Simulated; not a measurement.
# F6CdCr, PBE +U: a self-consistent calculation at fixed positions

Program: an electronic-structure code (development build), plane waves with its own PAW datasets. The cell is a known structure type with other elements put in, at an estimated volume. It was generated, and needn't be a real material.

## Input

Lengths are in Å, energies in eV and positions fractional. Keys for the starting density, mixing and convergence are left out.

```yaml
crystal:
  lattice:
    - [5.356232, 0.0, 0.0]
    - [-2.678116, 4.638636, 0.0]
    - [-2.678116, 1.546212, 4.726675]
  atoms:
    - { symbol: F, position: [0.385, 0.96, 0.21] }
    - { symbol: F, position: [0.04, 0.215, 0.21] }
    - { symbol: F, position: [0.785, 0.615, 0.21] }
    - { symbol: F, position: [0.615, 0.04, 0.79] }
    - { symbol: F, position: [0.96, 0.785, 0.79] }
    - { symbol: F, position: [0.215, 0.385, 0.79] }
    - { symbol: Cd, position: [0.0, 0.0, 0.0] }
    - { symbol: Cr, position: [0.5, 0.5, 0.5], spin: 3.0 }
kpoints:
  mp_grid: { grid: [4, 4, 4], shift: [0.0, 0.0, 0.0] }
magnetization:
  spin_polarized: true
scf:
  occupations: { method: fermi_dirac, width: 0.0512 }
hamiltonian:
  pseudopotentials: { kind: paw }
  xc: pbe
  hubbard:
    projectors: all-electron-ortho-atomic
    sites: [{ species: Cr, l: d, u_eff: 5.07 }]
    double_counting: amf
total_charge: 1
basis:
  ecutwfc: 420
```

## Result

- Free energy: -16480.2260 eV per cell, -2060.0283 eV per atom (its zero depends on the PAW datasets)
- Energy extrapolated to zero smearing: -16480.2075 eV per cell
- Valence electrons: 75
- k-points at the start of the run: 36 (the crystal's symmetry wasn't imposed)
- Spin: collinear
- Total spin moment of the cell: about -1.0 μB

Electrons near each atom are the smooth valence density's integral over a sphere (radii in Å: F 0.96, Cd 1.40, Cr 1.40). The spheres may overlap, only waves up to 11 Å⁻¹ are summed, and the values aren't ionic charges. The spin moments are the program's own, from other spheres that don't overlap.

| Atom | Electrons | Spin moment, μB |
|---|---|---|
| F 1 | 6.62 | -0.14 |
| F 2 | 6.61 | -0.11 |
| F 3 | 6.62 | -0.15 |
| F 4 | 6.62 | -0.14 |
| F 5 | 6.61 | -0.11 |
| F 6 | 6.62 | -0.15 |
| Cd 7 | 20.04 | -0.29 |
| Cr 8 | 12.14 | 0.12 |

Eigenvalues of the Hubbard occupation matrices (spin up; spin down):

- Cr 8 3d: 0.02 0.05 0.07 0.97 0.98; 0.01 0.03 0.08 0.85 0.98

Long-wave Fourier components of the smooth valence density, as its integral over the cell times exp(-iG·r), in electrons:

| h k l | d, Å | Re | Im |
|---|---|---|---|
| 0 0 1 | 4.727 | 14.7 | 0.00 |
| 0 1 0 | 4.409 | 10.5 | 0.00 |
| 1 0 0 | 4.409 | 10.5 | 0.00 |
| 1 -1 -1 | 4.409 | 10.5 | 0.00 |
| 0 1 1 | 3.882 | 26.0 | 0.00 |
| 1 0 -1 | 3.882 | 26.0 | 0.00 |
| 1 -1 0 | 3.882 | 26.0 | 0.00 |
| 0 1 -1 | 2.817 | 23.2 | 0.00 |
| 1 -1 -2 | 2.817 | 23.2 | 0.00 |
| 1 0 1 | 2.817 | 23.1 | 0.00 |
| 1 1 0 | 2.678 | 6.55 | 0.00 |
| 1 -2 -1 | 2.678 | 6.54 | 0.00 |
| 2 -1 -1 | 2.678 | 6.58 | 0.00 |
| 0 1 2 | 2.420 | -0.66 | 0.00 |

This state isn't known to be the ground state.
